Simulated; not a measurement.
# Rb2Sb2Pd2, HSE06: a self-consistent calculation at fixed positions

Program: an electronic-structure code (development build), plane waves with its own PAW datasets. The cell is a known structure type with other elements put in, at an estimated volume. It was generated, and needn't be a real material.

## Input

Lengths are in Å, energies in eV and positions fractional. Keys for the starting density, mixing and convergence are left out.

```yaml
crystal:
  lattice:
    - [4.472345, 0.0, 0.0]
    - [-2.236173, 3.873166, 0.0]
    - [0.0, 0.0, 9.913383]
  atoms:
    - { symbol: Rb, position: [0.0, 0.0, 0.0] }
    - { symbol: Rb, position: [0.0, 0.0, 0.5] }
    - { symbol: Sb, position: [0.3333, 0.6667, 0.75] }
    - { symbol: Sb, position: [0.6666, 0.3333, 0.25] }
    - { symbol: Pd, position: [0.3333, 0.6667, 0.25], spin: 1.0 }
    - { symbol: Pd, position: [0.6666, 0.3333, 0.75], spin: 1.0 }
kpoints:
  mp_grid: { grid: [3, 3, 1], shift: [0, 0, 0] }
magnetization:
  spin_polarized: true
scf:
  occupations: { method: fermi_dirac }
hamiltonian:
  pseudopotentials: { kind: paw }
  xc: hse06
basis:
  ecutwfc: 420
```

## Result

The hybrid ran on the mesh above. Its free energy and density were then corrected to a 5×5×2 mesh, by adding the change that a PBE run showed between the two meshes.

- Free energy: -33469.2834 eV per cell, -5578.2139 eV per atom (its zero depends on the PAW datasets)
- Valence electrons: 84
- k-points at the start of the run: 4
- Spin: collinear, with every site's spin moment under 0.01 μB

Electrons near each atom are the smooth valence density's integral over a sphere (radii in Å: Rb 1.40, Sb 1.40, Pd 1.40). The spheres may overlap, only waves up to 11 Å⁻¹ are summed, and the values aren't ionic charges.

| Atom | Electrons |
|---|---|
| Rb 1 | 7.51 |
| Rb 2 | 7.51 |
| Sb 3 | 13.21 |
| Sb 4 | 13.21 |
| Pd 5 | 17.40 |
| Pd 6 | 17.40 |

Long-wave Fourier components of the smooth valence density, as its integral over the cell times exp(-iG·r), in electrons:

| h k l | d, Å | Re | Im |
|---|---|---|---|
| 0 0 2 | 4.957 | -41.6 | 0.00 |
| 0 1 0 | 3.873 | -13.5 | 0.00 |
| 1 0 0 | 3.873 | -13.5 | -0.01 |
| 1 -1 0 | 3.873 | -13.5 | -0.01 |
| 0 1 1 | 3.608 | 5.34 | 0.00 |
| 0 1 -1 | 3.608 | -5.34 | 0.00 |
| 1 0 1 | 3.608 | -5.34 | 0.00 |
| 1 0 -1 | 3.608 | 5.34 | 0.00 |
| 1 -1 1 | 3.608 | 5.34 | 0.00 |
| 1 -1 -1 | 3.608 | -5.34 | 0.00 |
| 0 1 2 | 3.052 | 29.3 | 0.00 |
| 0 1 -2 | 3.052 | 29.3 | 0.00 |
| 1 0 2 | 3.052 | 29.3 | 0.01 |
| 1 0 -2 | 3.052 | 29.3 | 0.01 |

This state isn't known to be the ground state.
